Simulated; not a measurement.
# Hf2Si2S2, PBE: a self-consistent calculation at fixed positions

Program: an electronic-structure code (development build), plane waves with its own PAW datasets. The cell is a known structure type with other elements put in, then strained and with its atoms displaced. It was generated, and needn't be a real material.

## Input

Lengths are in Å, energies in eV and positions fractional. Keys for the starting density, mixing and convergence are left out.

```yaml
crystal:
  lattice:
    - [3.543702, 0.009185, 0.027721]
    - [0.009185, 3.51674, 0.010488]
    - [0.063536, 0.024039, 8.085505]
  atoms:
    - { symbol: Hf, position: [0.007158, 0.503004, 0.256515] }
    - { symbol: Hf, position: [0.461389, 0.004428, 0.748224] }
    - { symbol: Si, position: [0.996239, 0.018694, 0.99494] }
    - { symbol: Si, position: [0.492444, 0.50046, 0.004345] }
    - { symbol: S, position: [0.978297, 0.490428, 0.615512] }
    - { symbol: S, position: [0.511127, 0.994814, 0.385723] }
kpoints:
  mp_grid: { grid: [5, 5, 3], shift: [0.5, 0.5, 0.0] }
magnetization:
  spin_polarized: false
scf:
  occupations: { method: fermi_dirac }
  lower_state_search: "off"
hamiltonian:
  pseudopotentials: { kind: paw }
  xc: pbe
basis:
  ecutwfc: 420
```

## Result

- Free energy: -34524.8669 eV per cell, -5754.1445 eV per atom (its zero depends on the PAW datasets)
- Energy extrapolated to zero smearing: -34524.8422 eV per cell
- Valence electrons: 72
- k-points at the start of the run: 38
- Spin: not polarised

Electrons near each atom are the smooth valence density's integral over a sphere (radii in Å: Hf 1.40, Si 1.40, S 1.32). The spheres may overlap, only waves up to 11 Å⁻¹ are summed, and the values aren't ionic charges.

| Atom | Electrons |
|---|---|
| Hf 1 | 24.03 |
| Hf 2 | 24.06 |
| Si 3 | 3.79 |
| Si 4 | 3.78 |
| S 5 | 5.41 |
| S 6 | 5.41 |

Long-wave Fourier components of the smooth valence density, as the integral over the cell of the density times exp(-iG·r), in electrons:

| h k l | d, Å | Re | Im |
|---|---|---|---|
| 0 0 1 | 8.085 | -2.52 | 0.07 |
| 0 0 2 | 4.042 | -35.7 | 1.22 |
| 1 0 0 | 3.543 | 0.52 | -4.84 |
| 0 1 0 | 3.517 | 0.00 | -0.46 |
| 1 0 1 | 3.264 | 2.93 | -32.4 |
| 0 1 1 | 3.232 | 1.57 | 32.4 |
| 1 0 -1 | 3.227 | -3.95 | 31.4 |
| 0 1 -1 | 3.218 | -0.53 | -32.6 |
| 0 0 3 | 2.695 | 6.18 | -0.12 |
| 1 0 2 | 2.686 | -0.32 | 2.03 |
| 0 1 2 | 2.661 | -0.26 | 2.74 |
| 0 1 -2 | 2.646 | 0.21 | -2.59 |
| 1 0 -2 | 2.644 | -0.55 | 6.99 |
| 1 1 0 | 2.502 | -32.3 | -2.58 |

This state isn't known to be the ground state.
